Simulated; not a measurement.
# Ba2F2Zn2Sb2, a composed functional: a self-consistent calculation at fixed positions

Program: an electronic-structure code (development build), plane waves with its own PAW datasets. The cell is disordered. It was generated, and needn't be a real material.

## Input

Lengths are in Å, energies in eV and positions fractional. Keys for the starting density, mixing and convergence are left out.

```yaml
crystal:
  lattice:
    - [6.181304, -0.267618, 0.530701]
    - [-0.615126, 5.492884, -0.443465]
    - [-0.400164, 0.373572, 5.837079]
  atoms:
    - { symbol: Ba, position: [0.616881, 0.24465, 0.977512] }
    - { symbol: Ba, position: [0.406731, 0.831636, 0.478363] }
    - { symbol: F, position: [0.016696, 0.228335, 0.745202] }
    - { symbol: F, position: [0.40309, 0.656089, 0.930111] }
    - { symbol: Zn, position: [0.794368, 0.407005, 0.47666] }
    - { symbol: Zn, position: [0.836616, 0.776983, 0.767869] }
    - { symbol: Sb, position: [0.895239, 0.829389, 0.230411] }
    - { symbol: Sb, position: [0.16947, 0.289098, 0.284982] }
kpoints:
  mp_grid: { grid: [3, 4, 3], shift: [0.0, 0.0, 0.5] }
magnetization:
  spin_polarized: false
scf:
  occupations: { method: fermi_dirac, width: 0.0105 }
  lower_state_search: "off"
hamiltonian:
  pseudopotentials: { kind: paw }
  xc: { exchange: r2scan, correlation: pbe }
basis:
  ecutwfc: 500
```

## Result

- Free energy: -33197.6059 eV per cell, -4149.7007 eV per atom (its zero depends on the PAW datasets)
- Energy extrapolated to zero smearing: -33197.6051 eV per cell
- Valence electrons: 88
- k-points at the start of the run: 19
- Spin: not polarised

Electrons near each atom are the smooth valence density's integral over a sphere (radii in Å: Ba 1.40, F 0.96, Zn 1.40, Sb 1.40). The spheres may overlap, only waves up to 11 Å⁻¹ are summed, and the values aren't ionic charges.

| Atom | Electrons |
|---|---|
| Ba 1 | 7.38 |
| Ba 2 | 7.39 |
| F 3 | 6.66 |
| F 4 | 6.68 |
| Zn 5 | 11.20 |
| Zn 6 | 11.06 |
| Sb 7 | 13.18 |
| Sb 8 | 13.09 |

Long-wave Fourier components of the smooth valence density, as its integral over the cell times exp(-iG·r), in electrons:

| h k l | d, Å | Re | Im |
|---|---|---|---|
| 1 0 0 | 6.129 | 14.7 | 12.6 |
| 0 0 1 | 5.862 | -4.83 | -6.63 |
| 0 1 0 | 5.473 | -3.46 | 1.46 |
| 1 -1 0 | 4.451 | 13.0 | 4.15 |
| 1 0 1 | 4.264 | -14.9 | -7.47 |
| 1 0 -1 | 4.209 | 1.95 | 3.07 |
| 0 1 -1 | 4.014 | 9.60 | 6.09 |
| 0 1 1 | 3.987 | -1.83 | 4.22 |
| 1 1 0 | 3.792 | -6.74 | -4.47 |
| 1 -1 1 | 3.571 | 5.51 | -1.62 |
| 1 -1 -1 | 3.520 | 10.6 | 9.04 |
| 1 1 1 | 3.189 | 11.1 | 21.5 |
| 1 1 -1 | 3.179 | -0.38 | 9.15 |
| 2 0 0 | 3.065 | -4.73 | 16.8 |

This state isn't known to be the ground state.
